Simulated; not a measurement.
# Cd2Ti2O5Cl, a composed functional: a self-consistent calculation at fixed positions

Program: an electronic-structure code (development build), plane waves with its own PAW datasets. The cell is a crystal's, with a point defect. It was generated, and needn't be a real material.

## Input

Lengths are in Å, energies in eV and positions fractional. Keys for the starting density, mixing and convergence are left out.

```yaml
crystal:
  lattice:
    - [2.47966, -1.726206, -4.540439]
    - [-0.02298, 3.268289, -4.697161]
    - [3.746805, 1.762136, 4.5955]
  atoms:
    - { symbol: Cd, position: [0.386161, 0.317933, 0.031435] }
    - { symbol: Cd, position: [0.638282, 0.670482, 0.998264] }
    - { symbol: Ti, position: [0.113023, 0.164144, 0.492832] }
    - { symbol: Ti, position: [0.855802, 0.870841, 0.535579] }
    - { symbol: O, position: [0.480531, 0.91979, 0.772523] }
    - { symbol: Cl, position: [0.275982, 0.53639, 0.774669] }
    - { symbol: O, position: [0.91079, 0.329578, 0.748845] }
    - { symbol: O, position: [0.460169, 0.059339, 0.225916] }
    - { symbol: O, position: [0.736473, 0.443516, 0.226014] }
    - { symbol: O, position: [0.036339, 0.740548, 0.213697] }
kpoints:
  mp_grid: { grid: [4, 4, 4], shift: [0.5, 0.0, 0.5] }
magnetization:
  spin_polarized: false
scf:
  occupations: { method: cold, width: 0.0127 }
  lower_state_search: "off"
hamiltonian:
  pseudopotentials: { kind: paw }
  xc: { exchange: r2scan, correlation: pbe }
total_charge: 2
basis:
  ecutwfc: 500
```

## Result

- Free energy: -25485.1356 eV per cell, -2548.5136 eV per atom (its zero depends on the PAW datasets)
- Energy extrapolated to zero smearing: -25485.1356 eV per cell
- Valence electrons: 99
- k-points at the start of the run: 32
- Spin: not polarised

Electrons near each atom are the smooth valence density's integral over a sphere (radii in Å: Cd 1.40, Ti 1.40, O 0.95, Cl 1.28). The spheres may overlap, only waves up to 11 Å⁻¹ are summed, and the values aren't ionic charges.

| Atom | Electrons |
|---|---|
| Cd 1 | 19.14 |
| Cd 2 | 19.36 |
| Ti 3 | 10.54 |
| Ti 4 | 10.11 |
| O 5 | 5.55 |
| Cl 6 | 6.63 |
| O 7 | 5.57 |
| O 8 | 5.54 |
| O 9 | 5.57 |
| O 10 | 5.49 |

Long-wave Fourier components of the smooth valence density, as its integral over the cell times exp(-iG·r), in electrons:

| h k l | d, Å | Re | Im |
|---|---|---|---|
| 0 0 1 | 5.321 | 19.6 | -1.44 |
| 0 1 0 | 4.728 | -7.22 | -1.18 |
| 1 1 -1 | 4.607 | -14.0 | 0.59 |
| 1 0 0 | 4.546 | -12.7 | 2.85 |
| 0 1 -1 | 4.213 | -22.1 | 2.23 |
| 1 1 0 | 4.161 | -17.1 | -2.41 |
| 1 0 -1 | 4.034 | -35.1 | -1.69 |
| 0 1 1 | 3.105 | -22.3 | 2.33 |
| 1 0 1 | 3.072 | -28.2 | 2.28 |
| 1 1 -2 | 3.056 | -16.0 | 0.58 |
| 1 2 -1 | 2.860 | 25.8 | -1.59 |
| 1 -1 0 | 2.790 | 23.5 | -3.78 |
| 2 1 -1 | 2.725 | 28.9 | 4.10 |
| 0 1 -2 | 2.686 | 0.14 | -1.19 |

This state isn't known to be the ground state.
